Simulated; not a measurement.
# CsHgCl3, BLYP +U: a self-consistent calculation at fixed positions

Program: an electronic-structure code (development build), plane waves with its own PAW datasets. The cell is strained, with displaced atoms. It was generated, and needn't be a real material.

## Input

Lengths are in Å, energies in eV and positions fractional. Keys for the starting density, mixing and convergence are left out.

```yaml
crystal:
  lattice:
    - [5.504524, 0.111115, -0.037724]
    - [0.111115, 5.497826, -0.004128]
    - [-0.037724, -0.004128, 5.419543]
  atoms:
    - { symbol: Cs, position: [0.993589, 0.975624, 0.012402] }
    - { symbol: Hg, position: [0.520239, 0.499189, 0.485616] }
    - { symbol: Cl, position: [0.01794, 0.559188, 0.511185] }
    - { symbol: Cl, position: [0.464652, 0.014553, 0.453598] }
    - { symbol: Cl, position: [0.527064, 0.495676, 0.979801] }
kpoints:
  mp_grid: { grid: [3, 4, 4], shift: [0.0, 0.5, 0.5] }
magnetization:
  spin_polarized: false
scf:
  occupations: { method: cold, width: 0.0713 }
  lower_state_search: "off"
hamiltonian:
  pseudopotentials: { kind: paw }
  xc: blyp
  hubbard:
    projectors: all-electron-ortho-atomic
    sites: [{ species: Hg, l: d, u_eff: 2.91 }]
basis:
  ecutwfc: 420
```

## Result

- Free energy: -22789.8303 eV per cell, -4557.9661 eV per atom (its zero depends on the PAW datasets)
- Energy extrapolated to zero smearing: -22789.8303 eV per cell
- Valence electrons: 50
- k-points at the start of the run: 24
- Spin: not polarised

Electrons near each atom are the smooth valence density's integral over a sphere (radii in Å: Cs 1.40, Hg 1.40, Cl 1.28). The spheres may overlap, only waves up to 11 Å⁻¹ are summed, and the values aren't ionic charges.

| Atom | Electrons |
|---|---|
| Cs 1 | 6.67 |
| Hg 2 | 18.34 |
| Cl 3 | 6.16 |
| Cl 4 | 6.16 |
| Cl 5 | 6.17 |

Eigenvalues of the Hubbard occupation matrices (for one spin):

- Hg 2 5d: 0.99 0.99 1.00 1.00 1.00

Long-wave Fourier components of the smooth valence density, as its integral over the cell times exp(-iG·r), in electrons:

| h k l | d, Å | Re | Im |
|---|---|---|---|
| 1 0 0 | 5.501 | -16.2 | 1.45 |
| 0 1 0 | 5.495 | -16.2 | 2.28 |
| 0 0 1 | 5.419 | -16.2 | -2.52 |
| 1 1 0 | 3.968 | 15.0 | 0.01 |
| 1 0 -1 | 3.887 | 14.3 | -1.40 |
| 0 1 -1 | 3.860 | 14.4 | 0.61 |
| 0 1 1 | 3.856 | 14.1 | -1.91 |
| 1 0 1 | 3.834 | 13.9 | 2.63 |
| 1 -1 0 | 3.811 | 14.5 | -5.97 |
| 1 1 -1 | 3.218 | 1.55 | 0.47 |
| 1 1 1 | 3.185 | 0.86 | 0.29 |
| 1 -1 -1 | 3.130 | 1.48 | 2.84 |
| 1 -1 1 | 3.105 | 0.68 | 2.48 |
| 2 0 0 | 2.750 | 22.3 | -3.13 |

This state isn't known to be the ground state.
